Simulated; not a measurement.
# EuAg4In8, PBE: a self-consistent calculation at fixed positions

Program: an electronic-structure code (development build), plane waves with its own PAW datasets. The cell is a slab in vacuum. It was generated, and needn't be a real material.

## Input

Lengths are in Å, energies in eV and positions fractional. Keys for the starting density, mixing and convergence are left out.

```yaml
crystal:
  lattice:
    - [7.44234, 0.0, 0.0]
    - [-2.159861, 5.291045, 0.0]
    - [0.0, 0.0, 14.021771]
  atoms:
    - { symbol: Eu, position: [0.006657, 0.068873, 0.048882] }
    - { symbol: Ag, position: [0.489623, 0.54509, 0.055234] }
    - { symbol: Ag, position: [0.000516, 0.797125, 0.305345] }
    - { symbol: Ag, position: [0.510635, 0.052569, 0.055018] }
    - { symbol: Ag, position: [0.99265, 0.31951, 0.292028] }
    - { symbol: In, position: [0.318724, 0.205237, 0.219383] }
    - { symbol: In, position: [0.346131, 0.726834, 0.376516] }
    - { symbol: In, position: [0.650929, 0.386974, 0.380084] }
    - { symbol: In, position: [0.670696, 0.896469, 0.227338] }
    - { symbol: In, position: [0.787281, 0.939258, 0.445688] }
    - { symbol: In, position: [0.787055, 0.424594, 0.15985] }
    - { symbol: In, position: [0.212035, 0.668853, 0.154551] }
    - { symbol: In, position: [0.195409, 0.148794, 0.445023] }
kpoints:
  mp_grid: { grid: [3, 4, 1], shift: [0.0, 0.0, 0.0] }
magnetization:
  spin_polarized: false
scf:
  occupations: { method: fermi_dirac }
  lower_state_search: "off"
hamiltonian:
  pseudopotentials: { kind: paw }
  xc: pbe
basis:
  ecutwfc: 420
```

## Result

- Free energy: -83902.5741 eV per cell, -6454.0442 eV per atom (its zero depends on the PAW datasets)
- Energy extrapolated to zero smearing: -83902.0314 eV per cell
- Valence electrons: 197
- k-points at the start of the run: 7
- Spin: not polarised

Electrons near each atom are the smooth valence density's integral over a sphere (radii in Å: Eu 1.40, Ag 1.40, In 1.40). The spheres may overlap, only waves up to 11 Å⁻¹ are summed, and the values aren't ionic charges.

| Atom | Electrons |
|---|---|
| Eu 1 | 14.70 |
| Ag 2 | 18.02 |
| Ag 3 | 18.22 |
| Ag 4 | 18.05 |
| Ag 5 | 18.24 |
| In 6 | 11.49 |
| In 7 | 11.40 |
| In 8 | 11.39 |
| In 9 | 11.49 |
| In 10 | 11.45 |
| In 11 | 11.58 |
| In 12 | 11.55 |
| In 13 | 11.44 |

Long-wave Fourier components of the smooth valence density, as its integral over the cell times exp(-iG·r), in electrons:

| h k l | d, Å | Re | Im |
|---|---|---|---|
| 0 0 1 | 14.022 | 15.5 | -125 |
| 0 0 2 | 7.011 | -1.48 | -2.28 |
| 1 0 0 | 6.890 | 2.92 | 0.06 |
| 1 0 1 | 6.184 | -24.0 | -15.1 |
| 1 0 -1 | 6.184 | -24.7 | 11.2 |
| 0 1 0 | 5.291 | 13.1 | -5.93 |
| 1 -1 0 | 5.267 | 9.18 | 5.86 |
| 0 1 1 | 4.950 | -3.46 | -3.35 |
| 0 1 -1 | 4.950 | -2.22 | -4.65 |
| 1 -1 1 | 4.931 | -4.77 | 6.78 |
| 1 -1 -1 | 4.931 | -4.98 | -2.05 |
| 1 0 2 | 4.914 | -31.4 | 20.6 |
| 1 0 -2 | 4.914 | -27.6 | -22.6 |
| 0 0 3 | 4.674 | 22.2 | -37.1 |

This state isn't known to be the ground state.
